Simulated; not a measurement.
# Fe4Ni4, a composed functional: a self-consistent calculation at fixed positions

Program: an electronic-structure code (development build), plane waves with its own PAW datasets. The cell is a crystal's, with a point defect. It was generated, and needn't be a real material.

## Input

Lengths are in Å, energies in eV and positions fractional. Keys for the starting density, mixing and convergence are left out.

```yaml
crystal:
  lattice:
    - [4.978253, 0.017562, 0.023009]
    - [0.017562, 4.98099, 0.001692]
    - [0.016269, 0.001196, 3.52019]
  atoms:
    - { symbol: Fe, position: [0.993508, 0.978884, 0.008071] }
    - { symbol: Fe, position: [0.97233, 0.467866, 0.971868] }
    - { symbol: Fe, position: [0.478182, 0.003299, 0.983921] }
    - { symbol: Ni, position: [0.474235, 0.51429, 0.977735] }
    - { symbol: Ni, position: [0.250582, 0.269768, 0.520689] }
    - { symbol: Ni, position: [0.307723, 0.728263, 0.389175] }
    - { symbol: Fe, position: [0.738114, 0.248507, 0.495271] }
    - { symbol: Ni, position: [0.771149, 0.692025, 0.390326] }
kpoints:
  mp_grid: { grid: [4, 4, 5], shift: [0.0, 0.0, 0.0] }
magnetization:
  spin_polarized: false
scf:
  occupations: { method: fermi_dirac }
  lower_state_search: "off"
hamiltonian:
  pseudopotentials: { kind: paw }
  xc: { exchange: slater, correlation: lyp }
basis:
  ecutwfc: 420
```

## Result

- Free energy: -40541.0071 eV per cell, -5067.6259 eV per atom (its zero depends on the PAW datasets)
- Energy extrapolated to zero smearing: -40540.7103 eV per cell
- Valence electrons: 136
- k-points at the start of the run: 42
- Spin: not polarised

Electrons near each atom are the smooth valence density's integral over a sphere (radii in Å: Fe 1.40, Ni 1.38). The spheres may overlap, only waves up to 11 Å⁻¹ are summed, and the values aren't ionic charges.

| Atom | Electrons |
|---|---|
| Fe 1 | 15.99 |
| Fe 2 | 16.36 |
| Fe 3 | 16.16 |
| Ni 4 | 18.55 |
| Ni 5 | 18.11 |
| Ni 6 | 18.50 |
| Fe 7 | 16.19 |
| Ni 8 | 18.36 |

Long-wave Fourier components of the smooth valence density, as its integral over the cell times exp(-iG·r), in electrons:

| h k l | d, Å | Re | Im |
|---|---|---|---|
| 0 1 0 | 4.981 | -11.7 | 1.20 |
| 1 0 0 | 4.978 | -6.66 | -2.75 |
| 1 1 0 | 3.534 | 0.84 | -6.55 |
| 0 0 1 | 3.520 | 2.15 | -12.3 |
| 1 -1 0 | 3.509 | 3.87 | 1.86 |
| 1 0 1 | 2.887 | 3.68 | 0.52 |
| 0 1 1 | 2.876 | 22.9 | 5.50 |
| 0 1 -1 | 2.874 | -13.3 | 4.00 |
| 1 0 -1 | 2.862 | -1.54 | -0.17 |
| 1 1 1 | 2.503 | 1.82 | -3.78 |
| 1 -1 1 | 2.493 | -0.64 | 0.31 |
| 0 2 0 | 2.490 | -1.72 | -4.63 |
| 2 0 0 | 2.489 | -2.33 | 20.9 |
| 1 1 -1 | 2.485 | 7.83 | 3.09 |

This state isn't known to be the ground state.
